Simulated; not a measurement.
# P12Co4, r2SCAN: a self-consistent calculation at fixed positions

Program: an electronic-structure code (development build), plane waves with its own PAW datasets. The cell is strained, with displaced atoms. It was generated, and needn't be a real material.

## Input

Lengths are in Å, energies in eV and positions fractional. Keys for the starting density, mixing and convergence are left out.

```yaml
crystal:
  lattice:
    - [-3.739587, 3.696773, 3.744555]
    - [3.706358, -3.718487, 3.73304]
    - [3.731981, 3.710881, -3.766269]
  atoms:
    - { symbol: P, position: [0.489773, 0.135841, 0.356545] }
    - { symbol: P, position: [0.779445, 0.145013, 0.658093] }
    - { symbol: P, position: [0.505777, 0.840663, 0.644799] }
    - { symbol: P, position: [0.212772, 0.865292, 0.344782] }
    - { symbol: P, position: [0.366232, 0.525552, 0.154791] }
    - { symbol: P, position: [0.641992, 0.807476, 0.145344] }
    - { symbol: P, position: [0.641613, 0.504779, 0.855104] }
    - { symbol: P, position: [0.363406, 0.214944, 0.856954] }
    - { symbol: P, position: [0.155831, 0.36058, 0.495495] }
    - { symbol: P, position: [0.157231, 0.661581, 0.804085] }
    - { symbol: P, position: [0.846981, 0.634544, 0.497081] }
    - { symbol: P, position: [0.839051, 0.338401, 0.187963] }
    - { symbol: Co, position: [0.479959, 0.493481, 0.477186] }
    - { symbol: Co, position: [0.971398, 0.967165, 0.493494] }
    - { symbol: Co, position: [0.517551, 0.019022, 0.012219] }
    - { symbol: Co, position: [0.982515, 0.492838, 0.976478] }
kpoints:
  mp_grid: { grid: [4, 4, 4], shift: [0.5, 0.0, 0.5] }
magnetization:
  spin_polarized: false
scf:
  occupations: { method: fermi_dirac, width: 0.0304 }
  lower_state_search: "off"
hamiltonian:
  pseudopotentials: { kind: paw }
  xc: r2scan
basis:
  ecutwfc: 500
```

## Result

- Free energy: -29640.5978 eV per cell, -1852.5374 eV per atom (its zero depends on the PAW datasets)
- Energy extrapolated to zero smearing: -29640.5971 eV per cell
- Valence electrons: 128
- k-points at the start of the run: 32
- Spin: not polarised

Electrons near each atom are the smooth valence density's integral over a sphere (radii in Å: P 1.39, Co 1.39). The spheres may overlap, only waves up to 11 Å⁻¹ are summed, and the values aren't ionic charges.

| Atom | Electrons |
|---|---|
| P 1 | 5.42 |
| P 2 | 5.47 |
| P 3 | 5.36 |
| P 4 | 5.21 |
| P 5 | 5.35 |
| P 6 | 5.56 |
| P 7 | 5.28 |
| P 8 | 5.18 |
| P 9 | 5.17 |
| P 10 | 5.21 |
| P 11 | 5.37 |
| P 12 | 5.48 |
| Co 13 | 18.36 |
| Co 14 | 17.90 |
| Co 15 | 18.42 |
| Co 16 | 18.20 |

Long-wave Fourier components of the smooth valence density, as its integral over the cell times exp(-iG·r), in electrons:

| h k l | d, Å | Re | Im |
|---|---|---|---|
| 1 0 -1 | 5.297 | -3.88 | -1.97 |
| 0 1 -1 | 5.278 | -4.70 | -2.51 |
| 1 -1 0 | 5.254 | -5.48 | 0.13 |
| 0 1 0 | 5.250 | -5.01 | 0.59 |
| 1 0 0 | 5.247 | -6.96 | 4.34 |
| 0 0 1 | 5.243 | -4.35 | -1.97 |
| 1 1 -1 | 3.739 | -48.6 | -3.13 |
| 1 -1 -1 | 3.719 | -51.9 | 1.62 |
| 1 -1 1 | 3.704 | -51.1 | -4.98 |
| 1 1 -2 | 3.059 | -3.86 | 5.55 |
| 2 0 -1 | 3.049 | -2.10 | -6.35 |
| 1 0 -2 | 3.047 | -3.42 | 0.36 |
| 2 -1 -1 | 3.045 | -3.06 | -0.70 |
| 0 2 -1 | 3.043 | -2.64 | -5.91 |

This state isn't known to be the ground state.
